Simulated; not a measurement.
# RuCs2Br6, PBE +U: a self-consistent calculation at fixed positions

Program: an electronic-structure code (development build), plane waves with its own PAW datasets. The cell is a known structure type with other elements put in, at an estimated volume. It was generated, and needn't be a real material.

## Input

Lengths are in Å, energies in eV and positions fractional. Keys for the starting density, mixing and convergence are left out.

```yaml
crystal:
  lattice:
    - [0.0, 5.64836441, 5.64836441]
    - [5.64836441, 0.0, 5.64836441]
    - [5.64836441, 5.64836441, 0.0]
  atoms:
    - { symbol: Ru, position: [0.0, 0.0, 0.0], spin: 4.0 }
    - { symbol: Cs, position: [0.25, 0.25, 0.25] }
    - { symbol: Cs, position: [0.75, 0.75, 0.75] }
    - { symbol: Br, position: [0.775445719, 0.224554281, 0.224554281] }
    - { symbol: Br, position: [0.224554281, 0.775445719, 0.775445719] }
    - { symbol: Br, position: [0.224554281, 0.775445719, 0.224554281] }
    - { symbol: Br, position: [0.775445719, 0.224554281, 0.775445719] }
    - { symbol: Br, position: [0.224554281, 0.224554281, 0.775445719] }
    - { symbol: Br, position: [0.775445719, 0.775445719, 0.224554281] }
kpoints:
  mp_grid: { grid: [3, 3, 3], shift: [0.0, 0.0, 0.0] }
magnetization:
  spin_polarized: true
scf:
  occupations: { method: fermi_dirac, width: 0.0768 }
hamiltonian:
  pseudopotentials: { kind: paw }
  xc: pbe
  hubbard:
    projectors: all-electron-ortho-atomic
    sites: [{ species: Ru, l: d, u_eff: 2.5 }]
basis:
  ecutwfc: 420
```

## Result

- Free energy: -33926.6295 eV per cell, -3769.6255 eV per atom (its zero depends on the PAW datasets)
- Energy extrapolated to zero smearing: -33926.6291 eV per cell
- Valence electrons: 76
- k-points at the start of the run: 14 (the crystal's symmetry wasn't imposed)
- Spin: collinear
- Total spin moment of the cell: about 2.0 μB

Electrons near each atom are the smooth valence density's integral over a sphere (radii in Å: Ru 1.40, Cs 1.40, Br 1.40). The spheres may overlap, only waves up to 11 Å⁻¹ are summed, and the values aren't ionic charges. The spin moments are the program's own, from other spheres that don't overlap.

| Atom | Electrons | Spin moment, μB |
|---|---|---|
| Ru 1 | 14.84 | 1.55 |
| Cs 2 | 6.67 | 0.01 |
| Cs 3 | 6.67 | 0.01 |
| Br 4 | 6.05 | 0.02 |
| Br 5 | 6.05 | 0.02 |
| Br 6 | 6.05 | 0.02 |
| Br 7 | 6.05 | 0.02 |
| Br 8 | 6.05 | 0.02 |
| Br 9 | 6.05 | 0.02 |

Eigenvalues of the Hubbard occupation matrices (spin up; spin down):

- Ru 1 4d: 0.61 0.61 0.99 0.99 0.99; 0.24 0.24 0.51 0.51 0.99

Long-wave Fourier components of the smooth valence density, as its integral over the cell times exp(-iG·r), in electrons:

| h k l | d, Å | Re | Im |
|---|---|---|---|
| 0 0 1 | 6.522 | 19.7 | 0.00 |
| 0 1 0 | 6.522 | 19.6 | 0.00 |
| 1 0 0 | 6.522 | 19.7 | 0.00 |
| 1 1 1 | 6.522 | 19.7 | 0.00 |
| 0 1 1 | 5.648 | 12.4 | 0.00 |
| 1 0 1 | 5.648 | 12.4 | 0.00 |
| 1 1 0 | 5.648 | 12.4 | 0.00 |
| 0 1 -1 | 3.994 | 13.1 | 0.00 |
| 1 0 -1 | 3.994 | 13.2 | 0.00 |
| 1 1 2 | 3.994 | 13.2 | 0.00 |
| 1 2 1 | 3.994 | 13.1 | 0.00 |
| 1 -1 0 | 3.994 | 13.1 | 0.00 |
| 2 1 1 | 3.994 | 13.2 | 0.00 |
| 0 1 2 | 3.406 | 9.48 | 0.00 |

This state isn't known to be the ground state.
